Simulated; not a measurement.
# BaNi2Fe2, a composed functional: a self-consistent calculation at fixed positions

Program: an electronic-structure code (development build), plane waves with its own PAW datasets. The cell is a known structure type with other elements put in, at an estimated volume. It was generated, and needn't be a real material.

## Input

Lengths are in Å, energies in eV and positions fractional. Keys for the starting density, mixing and convergence are left out.

```yaml
crystal:
  lattice:
    - [0.0, 3.6371309, 0.0]
    - [3.6371309, 0.0, 0.0]
    - [1.81856496, 1.81856496, -5.97771234]
  atoms:
    - { symbol: Ba, position: [0.0, 0.0, 0.0] }
    - { symbol: Ni, position: [0.3542, 0.3542, 0.2916] }
    - { symbol: Ni, position: [0.6458, 0.6458, 0.7084] }
    - { symbol: Fe, position: [0.75, 0.25, 0.5] }
    - { symbol: Fe, position: [0.25, 0.75, 0.5] }
kpoints:
  mp_grid: { grid: [5, 5, 3], shift: [0.0, 0.0, 0.0] }
magnetization:
  spin_polarized: false
scf:
  occupations: { method: fermi_dirac }
  lower_state_search: "off"
hamiltonian:
  pseudopotentials: { kind: paw }
  xc: { exchange: r2scan, correlation: pbe }
basis:
  ecutwfc: 500
```

## Result

- Free energy: -26618.8855 eV per cell, -5323.7771 eV per atom (its zero depends on the PAW datasets)
- Energy extrapolated to zero smearing: -26618.7593 eV per cell
- Valence electrons: 78
- k-points at the start of the run: 24
- Spin: not polarised

Electrons near each atom are the smooth valence density's integral over a sphere (radii in Å: Ba 1.40, Ni 1.38, Fe 1.40). The spheres may overlap, only waves up to 11 Å⁻¹ are summed, and the values aren't ionic charges.

| Atom | Electrons |
|---|---|
| Ba 1 | 7.58 |
| Ni 2 | 18.15 |
| Ni 3 | 18.15 |
| Fe 4 | 16.26 |
| Fe 5 | 16.26 |

Long-wave Fourier components of the smooth valence density, as its integral over the cell times exp(-iG·r), in electrons:

| h k l | d, Å | Re | Im |
|---|---|---|---|
| 0 0 1 | 5.978 | -30.4 | 0.00 |
| 0 1 0 | 3.480 | -13.3 | 0.00 |
| 0 1 1 | 3.480 | -13.3 | 0.00 |
| 1 0 0 | 3.480 | -13.3 | 0.00 |
| 1 0 1 | 3.480 | -13.3 | 0.00 |
| 0 0 2 | 2.989 | 2.57 | 0.00 |
| 0 1 2 | 2.687 | 26.4 | 0.00 |
| 0 1 -1 | 2.687 | 26.4 | 0.00 |
| 1 0 2 | 2.687 | 26.4 | 0.00 |
| 1 0 -1 | 2.687 | 26.4 | 0.00 |
| 1 -1 0 | 2.572 | 6.77 | 0.00 |
| 1 1 1 | 2.572 | 6.77 | 0.00 |
| 1 1 2 | 2.362 | 15.2 | 0.00 |
| 1 -1 1 | 2.362 | 15.2 | 0.00 |

This state isn't known to be the ground state.
